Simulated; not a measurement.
# CoBr2, HSE06: a self-consistent calculation at fixed positions

Program: an electronic-structure code (development build), plane waves with its own PAW datasets. The cell is a known structure type with other elements put in, at an estimated volume. It was generated, and needn't be a real material.

## Input

Lengths are in Å, energies in eV and positions fractional. Keys for the starting density, mixing and convergence are left out.

```yaml
crystal:
  lattice:
    - [3.689288, 0.0, 0.0]
    - [-1.844644, 3.195022, 0.0]
    - [-1.844644, 1.065007, 6.05778]
  atoms:
    - { symbol: Co, position: [0.0, 0.0, 0.0], spin: 3.0 }
    - { symbol: Br, position: [0.255, 0.745, 0.765], spin: 0.0 }
    - { symbol: Br, position: [0.745, 0.255, 0.235], spin: 0.0 }
kpoints:
  mp_grid: { grid: [6, 6, 3], shift: [0, 0, 0] }
magnetization:
  spin_polarized: true
scf:
  occupations: { method: fermi_dirac }
hamiltonian:
  pseudopotentials: { kind: paw }
  xc: hse06
basis:
  ecutwfc: 420
```

## Result

- Free energy: -10697.0028 eV per cell, -3565.6676 eV per atom (its zero depends on the PAW datasets)
- Energy extrapolated to zero smearing: -10697.0028 eV per cell
- Valence electrons: 31
- k-points at the start of the run: 34
- Spin: collinear
- Total spin moment of the cell: about 3.0 μB

Electrons near each atom are the smooth valence density's integral over a sphere (radii in Å: Co 1.39, Br 1.40). The spheres may overlap, only waves up to 11 Å⁻¹ are summed, and the values aren't ionic charges. The spin moments are the program's own, from other spheres that don't overlap.

| Atom | Electrons | Spin moment, μB |
|---|---|---|
| Co 1 | 16.10 | 2.66 |
| Br 2 | 6.17 | 0.12 |
| Br 3 | 6.17 | 0.12 |

Long-wave Fourier components of the smooth valence density, as the integral over the cell of the density times exp(-iG·r), in electrons:

| h k l | d, Å | Re | Im |
|---|---|---|---|
| 0 0 1 | 6.058 | 16.5 | 0.00 |
| 0 1 0 | 3.147 | 12.5 | 0.00 |
| 1 0 0 | 3.147 | 12.5 | 0.00 |
| 1 -1 -1 | 3.147 | 12.5 | 0.00 |
| 0 0 2 | 3.029 | 6.85 | 0.00 |
| 0 1 1 | 3.014 | 6.67 | 0.00 |
| 1 0 -1 | 3.014 | 6.67 | 0.00 |
| 1 -1 0 | 3.014 | 6.67 | 0.00 |
| 1 0 1 | 2.614 | 15.7 | 0.00 |
| 0 1 -1 | 2.614 | 15.7 | 0.00 |
| 1 -1 -2 | 2.614 | 15.7 | 0.00 |
| 0 1 2 | 2.400 | 10.4 | 0.00 |
| 1 0 -2 | 2.400 | 10.4 | 0.00 |
| 1 -1 1 | 2.400 | 10.4 | 0.00 |

This state isn't known to be the ground state.
